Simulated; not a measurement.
# CaTl3, r2SCAN: a self-consistent calculation at fixed positions

Program: an electronic-structure code (development build), plane waves with its own PAW datasets. The cell is strained, with displaced atoms. It was generated, and needn't be a real material.

## Input

Lengths are in Å, energies in eV and positions fractional. Keys for the starting density, mixing and convergence are left out.

```yaml
crystal:
  lattice:
    - [4.94209, -0.028928, -0.097713]
    - [-0.028928, 4.781008, 0.046159]
    - [-0.097713, 0.046159, 4.835624]
  atoms:
    - { symbol: Ca, position: [0.997592, 0.985297, 0.974997] }
    - { symbol: Tl, position: [0.109949, 0.483179, 0.555152] }
    - { symbol: Tl, position: [0.433339, 0.116515, 0.426235] }
    - { symbol: Tl, position: [0.559242, 0.397684, 0.090178] }
kpoints:
  mp_grid: { grid: [4, 4, 4], shift: [0.0, 0.0, 0.5] }
magnetization:
  spin_polarized: false
scf:
  occupations: { method: gaussian, width: 0.0633 }
  lower_state_search: "off"
hamiltonian:
  pseudopotentials: { kind: paw }
  xc: r2scan
basis:
  ecutwfc: 500
```

## Result

- Free energy: -36193.7363 eV per cell, -9048.4341 eV per atom (its zero depends on the PAW datasets)
- Energy extrapolated to zero smearing: -36193.7340 eV per cell
- Valence electrons: 49
- k-points at the start of the run: 32
- Spin: not polarised

Electrons near each atom are the smooth valence density's integral over a sphere (radii in Å: Ca 1.40, Tl 1.40). The spheres may overlap, only waves up to 11 Å⁻¹ are summed, and the values aren't ionic charges.

| Atom | Electrons |
|---|---|
| Ca 1 | 8.39 |
| Tl 2 | 11.46 |
| Tl 3 | 11.87 |
| Tl 4 | 11.73 |

Long-wave Fourier components of the smooth valence density, as the integral over the cell of the density times exp(-iG·r), in electrons:

| h k l | d, Å | Re | Im |
|---|---|---|---|
| 1 0 0 | 4.939 | -3.19 | -6.69 |
| 0 0 1 | 4.832 | -2.45 | -5.20 |
| 0 1 0 | 4.780 | -2.94 | -12.8 |
| 1 0 -1 | 3.525 | -1.34 | -0.10 |
| 1 -1 0 | 3.454 | 1.52 | -8.81 |
| 0 1 1 | 3.431 | -1.92 | 1.01 |
| 1 1 0 | 3.416 | -0.40 | 9.42 |
| 1 0 1 | 3.387 | 2.36 | 20.1 |
| 0 1 -1 | 3.367 | 7.40 | 2.96 |
| 1 -1 -1 | 2.867 | 22.0 | -2.75 |
| 1 1 -1 | 2.808 | 20.2 | -1.53 |
| 1 1 1 | 2.771 | 21.0 | -4.61 |
| 1 -1 1 | 2.757 | 7.37 | -5.25 |
| 2 0 0 | 2.469 | 13.2 | -4.86 |

This state isn't known to be the ground state.
